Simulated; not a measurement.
# O6I4C2, r2SCAN: a self-consistent calculation at fixed positions

Program: an electronic-structure code (development build), plane waves with its own PAW datasets. The cell is a known structure type with other elements put in, then strained and with its atoms displaced. It was generated, and needn't be a real material.

## Input

Lengths are in Å, energies in eV and positions fractional. Keys for the starting density, mixing and convergence are left out.

```yaml
crystal:
  lattice:
    - [5.899152, -0.122008, -0.400113]
    - [3.056212, -5.155894, -0.381014]
    - [1.355101, -0.272104, -7.519985]
  atoms:
    - { symbol: O, position: [0.20265, 0.610156, 0.249935] }
    - { symbol: O, position: [0.778711, 0.41272, 0.744687] }
    - { symbol: I, position: [0.320074, 0.356609, 0.750514] }
    - { symbol: I, position: [0.68303, 0.668062, 0.245283] }
    - { symbol: O, position: [0.568774, 0.230771, 0.289544] }
    - { symbol: O, position: [0.198596, 0.202728, 0.200356] }
    - { symbol: O, position: [0.433341, 0.786826, 0.717595] }
    - { symbol: O, position: [0.788719, 0.783277, 0.791518] }
    - { symbol: I, position: [0.00238, 0.005358, 0.490987] }
    - { symbol: I, position: [0.999923, 0.005516, 0.995669] }
    - { symbol: C, position: [0.326477, 0.335034, 0.260846] }
    - { symbol: C, position: [0.669066, 0.660058, 0.760449] }
kpoints:
  mp_grid: { grid: [4, 4, 3], shift: [0.5, 0.0, 0.0] }
magnetization:
  spin_polarized: false
scf:
  occupations: { method: fermi_dirac, width: 0.0106 }
  lower_state_search: "off"
hamiltonian:
  pseudopotentials: { kind: paw }
  xc: r2scan
basis:
  ecutwfc: 500
```

## Result

- Free energy: -34010.7100 eV per cell, -2834.2258 eV per atom (its zero depends on the PAW datasets)
- Energy extrapolated to zero smearing: -34010.7067 eV per cell
- Valence electrons: 112
- k-points at the start of the run: 24
- Spin: not polarised

Electrons near each atom are the smooth valence density's integral over a sphere (radii in Å: O 0.95, I 1.40, C 1.06). The spheres may overlap, only waves up to 11 Å⁻¹ are summed, and the values aren't ionic charges.

| Atom | Electrons |
|---|---|
| O 1 | 5.67 |
| O 2 | 5.85 |
| I 3 | 14.79 |
| I 4 | 14.79 |
| O 5 | 5.85 |
| O 6 | 5.52 |
| O 7 | 5.86 |
| O 8 | 5.76 |
| I 9 | 14.78 |
| I 10 | 14.77 |
| C 11 | 4.88 |
| C 12 | 5.77 |

Long-wave Fourier components of the smooth valence density, as its integral over the cell times exp(-iG·r), in electrons:

| h k l | d, Å | Re | Im |
|---|---|---|---|
| 0 0 1 | 7.399 | 0.96 | -0.27 |
| 0 1 0 | 5.083 | 4.79 | 0.89 |
| 1 1 0 | 5.052 | 7.50 | -0.97 |
| 1 0 0 | 4.938 | 8.60 | 0.24 |
| 1 1 1 | 4.750 | -6.39 | -0.30 |
| 1 0 1 | 4.489 | 5.97 | -1.35 |
| 0 1 1 | 4.324 | 3.15 | -1.63 |
| 0 1 -1 | 4.067 | -2.40 | 2.98 |
| 1 0 -1 | 3.809 | 0.11 | 1.90 |
| 1 1 -1 | 3.764 | -1.19 | -1.03 |
| 0 0 2 | 3.699 | -31.7 | 1.65 |
| 1 1 2 | 3.410 | 29.2 | 1.18 |
| 1 0 2 | 3.248 | 29.8 | 0.39 |
| 0 1 2 | 3.089 | 37.5 | -1.00 |

This state isn't known to be the ground state.
